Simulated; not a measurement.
# S4Nb2Sn2, PBEsol: a self-consistent calculation at fixed positions

Program: an electronic-structure code (development build), plane waves with its own PAW datasets. The cell is strained, with displaced atoms. It was generated, and needn't be a real material.

## Input

Lengths are in Å, energies in eV and positions fractional. Keys for the starting density, mixing and convergence are left out.

```yaml
crystal:
  lattice:
    - [3.301385, 0.008581, -0.033428]
    - [-1.643262, 2.952054, -0.00066]
    - [-0.174683, -0.104835, 17.626956]
  atoms:
    - { symbol: S, position: [0.006544, 0.040327, 0.168668] }
    - { symbol: S, position: [0.982885, 0.906915, 0.654484] }
    - { symbol: S, position: [0.909199, 0.971361, 0.347065] }
    - { symbol: S, position: [0.030122, 0.103128, 0.831599] }
    - { symbol: Nb, position: [0.386214, 0.675827, 0.250574], spin: 1.0 }
    - { symbol: Nb, position: [0.636485, 0.378594, 0.757623], spin: 1.0 }
    - { symbol: Sn, position: [0.996044, 0.998799, 0.003344] }
    - { symbol: Sn, position: [0.932248, 0.015113, 0.506386] }
kpoints:
  mp_grid: { grid: [6, 6, 1], shift: [0.0, 0.0, 0.0] }
magnetization:
  spin_polarized: true
scf:
  occupations: { method: cold, width: 0.1358 }
hamiltonian:
  pseudopotentials: { kind: paw }
  xc: pbesol
basis:
  ecutwfc: 420
```

## Result

- Free energy: -24435.2776 eV per cell, -3054.4097 eV per atom (its zero depends on the PAW datasets)
- Energy extrapolated to zero smearing: -24435.2772 eV per cell
- Valence electrons: 78
- k-points at the start of the run: 20
- Spin: collinear, with every site's spin moment under 0.01 μB

Electrons near each atom are the smooth valence density's integral over a sphere (radii in Å: S 1.32, Nb 1.40, Sn 1.40). The spheres may overlap, only waves up to 11 Å⁻¹ are summed, and the values aren't ionic charges.

| Atom | Electrons |
|---|---|
| S 1 | 5.56 |
| S 2 | 5.34 |
| S 3 | 5.43 |
| S 4 | 5.72 |
| Nb 5 | 11.60 |
| Nb 6 | 11.66 |
| Sn 7 | 12.05 |
| Sn 8 | 12.10 |

Long-wave Fourier components of the smooth valence density, as the integral over the cell of the density times exp(-iG·r), in electrons:

| h k l | d, Å | Re | Im |
|---|---|---|---|
| 0 0 1 | 17.623 | -0.36 | 0.27 |
| 0 0 2 | 8.812 | -7.47 | -0.31 |
| 0 0 3 | 5.875 | -1.60 | 0.67 |
| 0 0 4 | 4.406 | 29.4 | -4.32 |
| 0 0 5 | 3.525 | 4.78 | 0.64 |
| 0 1 0 | 2.956 | 17.2 | 0.33 |
| 0 0 6 | 2.937 | 12.4 | -1.00 |
| 0 1 -1 | 2.921 | -11.0 | 0.80 |
| 0 1 1 | 2.910 | 9.81 | -3.81 |
| 1 0 0 | 2.888 | 15.1 | 5.12 |
| 1 -1 0 | 2.876 | 21.5 | 5.21 |
| 1 0 -1 | 2.861 | 8.25 | -4.96 |
| 1 -1 -1 | 2.844 | -12.8 | -4.29 |
| 1 0 1 | 2.840 | -7.53 | -2.85 |

This state isn't known to be the ground state.
